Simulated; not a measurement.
# Hg8I4O4, PBE: a self-consistent calculation at fixed positions

Program: an electronic-structure code (development build), plane waves with its own PAW datasets. The cell is strained, with displaced atoms. It was generated, and needn't be a real material.

## Input

Lengths are in Å, energies in eV and positions fractional. Keys for the starting density, mixing and convergence are left out.

```yaml
crystal:
  lattice:
    - [-0.013081, 6.954618, -0.026547]
    - [8.634502, -3.493802, 0.06252]
    - [1.285254, 0.022433, -6.47412]
  atoms:
    - { symbol: Hg, position: [0.7446, 0.853093, 0.782937] }
    - { symbol: Hg, position: [0.907306, 0.144782, 0.726937] }
    - { symbol: Hg, position: [0.229832, 0.144074, 0.222813] }
    - { symbol: Hg, position: [0.099727, 0.848075, 0.281404] }
    - { symbol: Hg, position: [0.35047, 0.497025, 0.781057] }
    - { symbol: Hg, position: [0.839247, 0.499387, 0.724985] }
    - { symbol: Hg, position: [0.650688, 0.516258, 0.206418] }
    - { symbol: Hg, position: [0.153047, 0.487398, 0.291658] }
    - { symbol: I, position: [0.451252, 0.231659, 0.675534] }
    - { symbol: I, position: [0.209521, 0.762093, 0.82254] }
    - { symbol: I, position: [0.538482, 0.763292, 0.313158] }
    - { symbol: I, position: [0.783726, 0.231548, 0.174872] }
    - { symbol: O, position: [0.659745, 0.608744, 0.848701] }
    - { symbol: O, position: [0.051088, 0.396883, 0.651578] }
    - { symbol: O, position: [0.34402, 0.394954, 0.165153] }
    - { symbol: O, position: [0.934102, 0.598179, 0.343772] }
kpoints:
  mp_grid: { grid: [3, 2, 3], shift: [0.5, 0.5, 0.0] }
magnetization:
  spin_polarized: false
scf:
  occupations: { method: fermi_dirac }
  lower_state_search: "off"
hamiltonian:
  pseudopotentials: { kind: paw }
  xc: pbe
basis:
  ecutwfc: 420
```

## Result

- Free energy: -142822.3977 eV per cell, -8926.3999 eV per atom (its zero depends on the PAW datasets)
- Energy extrapolated to zero smearing: -142822.3972 eV per cell
- Valence electrons: 252
- k-points at the start of the run: 9
- Spin: not polarised

Electrons near each atom are the smooth valence density's integral over a sphere (radii in Å: Hg 1.40, I 1.40, O 0.95). The spheres may overlap, only waves up to 11 Å⁻¹ are summed, and the values aren't ionic charges.

| Atom | Electrons |
|---|---|
| Hg 1 | 18.67 |
| Hg 2 | 18.63 |
| Hg 3 | 18.62 |
| Hg 4 | 18.62 |
| Hg 5 | 18.60 |
| Hg 6 | 18.62 |
| Hg 7 | 18.72 |
| Hg 8 | 18.64 |
| I 9 | 15.09 |
| I 10 | 15.10 |
| I 11 | 15.11 |
| I 12 | 15.09 |
| O 13 | 5.65 |
| O 14 | 5.60 |
| O 15 | 5.66 |
| O 16 | 5.60 |

Long-wave Fourier components of the smooth valence density, as the integral over the cell of the density times exp(-iG·r), in electrons:

| h k l | d, Å | Re | Im |
|---|---|---|---|
| 0 1 0 | 8.472 | -41.7 | 0.76 |
| 0 0 1 | 6.481 | 2.09 | 0.01 |
| 1 -1 0 | 6.445 | 15.8 | 3.05 |
| 1 0 0 | 6.422 | 12.1 | -0.18 |
| 0 1 1 | 5.694 | 1.21 | 1.56 |
| 1 0 1 | 4.753 | -32.7 | 3.11 |
| 0 1 -1 | 4.734 | -1.07 | 1.68 |
| 1 -1 -1 | 4.726 | 28.6 | 1.58 |
| 1 -1 1 | 4.429 | -11.4 | -1.47 |
| 1 -2 0 | 4.396 | 4.28 | 1.02 |
| 1 0 -1 | 4.392 | 16.9 | 5.63 |
| 1 1 0 | 4.373 | 9.81 | -4.06 |
| 0 2 0 | 4.236 | 0.08 | -2.30 |
| 1 1 1 | 3.910 | -5.63 | -2.24 |

This state isn't known to be the ground state.
